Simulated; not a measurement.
# Fe7Ni6, revPBE: a self-consistent calculation at fixed positions

Program: an electronic-structure code (development build), plane waves with its own PAW datasets. The cell is a known structure type with other elements put in, at an estimated volume. It was generated, and needn't be a real material.

## Input

Lengths are in Å, energies in eV and positions fractional. Keys for the starting density, mixing and convergence are left out.

```yaml
crystal:
  lattice:
    - [4.501395, 0.0, 0.0]
    - [-2.250698, 3.898329, 0.0]
    - [-2.250698, 1.299443, 8.230938]
  atoms:
    - { symbol: Fe, position: [0.0, 0.0, 0.0] }
    - { symbol: Fe, position: [0.589, 0.90937, 0.77026] }
    - { symbol: Fe, position: [0.09063, 0.90937, 0.77026] }
    - { symbol: Fe, position: [0.09063, 0.411, 0.77026] }
    - { symbol: Fe, position: [0.90937, 0.589, 0.22974] }
    - { symbol: Fe, position: [0.90937, 0.09063, 0.22974] }
    - { symbol: Fe, position: [0.411, 0.09063, 0.22974] }
    - { symbol: Ni, position: [0.16645, 0.83355, 0.49935] }
    - { symbol: Ni, position: [0.83355, 0.16645, 0.50065] }
    - { symbol: Ni, position: [0.34837, 0.65163, 0.04511] }
    - { symbol: Ni, position: [0.65163, 0.34837, 0.95489] }
    - { symbol: Ni, position: [0.45128, 0.54872, 0.35384] }
    - { symbol: Ni, position: [0.54872, 0.45128, 0.64616] }
kpoints:
  mp_grid: { grid: [5, 5, 3], shift: [0.0, 0.0, 0.5] }
magnetization:
  spin_polarized: false
scf:
  occupations: { method: fermi_dirac }
  lower_state_search: "off"
hamiltonian:
  pseudopotentials: { kind: paw }
  xc: revpbe
basis:
  ecutwfc: 420
```

## Result

- Free energy: -66442.7702 eV per cell, -5110.9823 eV per atom (its zero depends on the PAW datasets)
- Energy extrapolated to zero smearing: -66442.1643 eV per cell
- Valence electrons: 220
- k-points at the start of the run: 24
- Spin: not polarised

Electrons near each atom are the smooth valence density's integral over a sphere (radii in Å: Fe 1.40, Ni 1.38). The spheres may overlap, only waves up to 11 Å⁻¹ are summed, and the values aren't ionic charges.

| Atom | Electrons |
|---|---|
| Fe 1 | 16.44 |
| Fe 2 | 16.46 |
| Fe 3 | 16.46 |
| Fe 4 | 16.46 |
| Fe 5 | 16.46 |
| Fe 6 | 16.46 |
| Fe 7 | 16.46 |
| Ni 8 | 17.58 |
| Ni 9 | 17.58 |
| Ni 10 | 17.72 |
| Ni 11 | 17.72 |
| Ni 12 | 17.76 |
| Ni 13 | 17.76 |

Long-wave Fourier components of the smooth valence density, as its integral over the cell times exp(-iG·r), in electrons:

| h k l | d, Å | Re | Im |
|---|---|---|---|
| 0 0 1 | 8.231 | 4.46 | 0.00 |
| 0 0 2 | 4.115 | -15.0 | 0.00 |
| 0 1 0 | 3.851 | 3.48 | 0.00 |
| 1 -1 -1 | 3.851 | 3.48 | 0.00 |
| 1 0 0 | 3.851 | 3.48 | 0.00 |
| 0 1 1 | 3.717 | 1.37 | 0.00 |
| 1 -1 0 | 3.717 | 1.37 | 0.00 |
| 1 0 -1 | 3.717 | 1.37 | 0.00 |
| 0 1 -1 | 3.296 | 0.69 | 0.00 |
| 1 -1 -2 | 3.296 | 0.69 | 0.00 |
| 1 0 1 | 3.296 | 0.69 | 0.00 |
| 0 1 2 | 3.060 | 0.72 | 0.00 |
| 1 0 -2 | 3.060 | 0.72 | 0.00 |
| 1 -1 1 | 3.060 | 0.72 | 0.00 |

This state isn't known to be the ground state.
